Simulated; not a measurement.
# BiO4N4H6, a composed functional: a self-consistent calculation at fixed positions

Program: an electronic-structure code (development build), plane waves with its own PAW datasets. The cell is disordered. It was generated, and needn't be a real material.

## Input

Lengths are in Å, energies in eV and positions fractional. Keys for the starting density, mixing and convergence are left out.

```yaml
crystal:
  lattice:
    - [4.964135, 0.651296, -0.495043]
    - [0.518939, 5.638233, 0.065733]
    - [0.822255, 0.928339, 6.005972]
  atoms:
    - { symbol: Bi, position: [0.810354, 0.425619, 0.699863] }
    - { symbol: O, position: [0.858616, 0.119239, 0.344338] }
    - { symbol: O, position: [0.226163, 0.985819, 0.648754] }
    - { symbol: O, position: [0.079421, 0.397832, 0.164204] }
    - { symbol: O, position: [0.18203, 0.834533, 0.205014] }
    - { symbol: "N", position: [0.826157, 0.795305, 0.003193] }
    - { symbol: "N", position: [0.528846, 0.192324, 0.08925] }
    - { symbol: "N", position: [0.560538, 0.522448, 0.25683] }
    - { symbol: "N", position: [0.256636, 0.617532, 0.87066] }
    - { symbol: H, position: [0.005442, 0.807862, 0.520515] }
    - { symbol: H, position: [0.272097, 0.281754, 0.444262] }
    - { symbol: H, position: [0.622002, 0.906278, 0.683406] }
    - { symbol: H, position: [0.247484, 0.569391, 0.480813] }
    - { symbol: H, position: [0.279395, 0.178035, 0.864881] }
    - { symbol: H, position: [0.387965, 0.011547, 0.357037] }
kpoints:
  mp_grid: { grid: [4, 4, 3], shift: [0.5, 0.5, 0.5] }
magnetization:
  spin_polarized: false
scf:
  occupations: { method: fermi_dirac }
  lower_state_search: "off"
hamiltonian:
  pseudopotentials: { kind: paw }
  xc: { exchange: r2scan, correlation: pbe }
basis:
  ecutwfc: 500
```

## Result

- Free energy: -16270.2747 eV per cell, -1084.6850 eV per atom (its zero depends on the PAW datasets)
- Energy extrapolated to zero smearing: -16270.1170 eV per cell
- Valence electrons: 65
- k-points at the start of the run: 24
- Spin: not polarised

Electrons near each atom are the smooth valence density's integral over a sphere (radii in Å: Bi 1.40, O 0.95, N 1.02, H 0.66). The spheres may overlap, only waves up to 11 Å⁻¹ are summed, and the values aren't ionic charges.

| Atom | Electrons |
|---|---|
| Bi 1 | 12.30 |
| O 2 | 5.21 |
| O 3 | 5.29 |
| O 4 | 5.19 |
| O 5 | 5.18 |
| N 6 | 4.03 |
| N 7 | 4.09 |
| N 8 | 4.06 |
| N 9 | 4.09 |
| H 10 | 0.39 |
| H 11 | 0.40 |
| H 12 | 0.40 |
| H 13 | 0.43 |
| H 14 | 0.39 |
| H 15 | 0.35 |

Long-wave Fourier components of the smooth valence density, as its integral over the cell times exp(-iG·r), in electrons:

| h k l | d, Å | Re | Im |
|---|---|---|---|
| 0 0 1 | 6.038 | 2.65 | -1.92 |
| 0 1 0 | 5.449 | -6.11 | -3.39 |
| 1 0 0 | 4.909 | 8.35 | 1.34 |
| 0 1 1 | 4.428 | -3.90 | -0.94 |
| 1 1 0 | 4.106 | 7.72 | -7.06 |
| 1 0 1 | 3.843 | -5.73 | -1.26 |
| 1 0 -1 | 3.776 | 1.54 | -3.16 |
| 0 1 -1 | 3.747 | -2.21 | 8.84 |
| 1 1 1 | 3.642 | 4.03 | 6.67 |
| 1 -1 0 | 3.314 | -7.76 | -7.11 |
| 1 1 -1 | 3.193 | -14.7 | 13.7 |
| 1 -1 -1 | 3.021 | -7.10 | 5.88 |
| 0 0 2 | 3.019 | -12.8 | -9.47 |
| 0 1 2 | 2.849 | 3.64 | 4.03 |

This state isn't known to be the ground state.
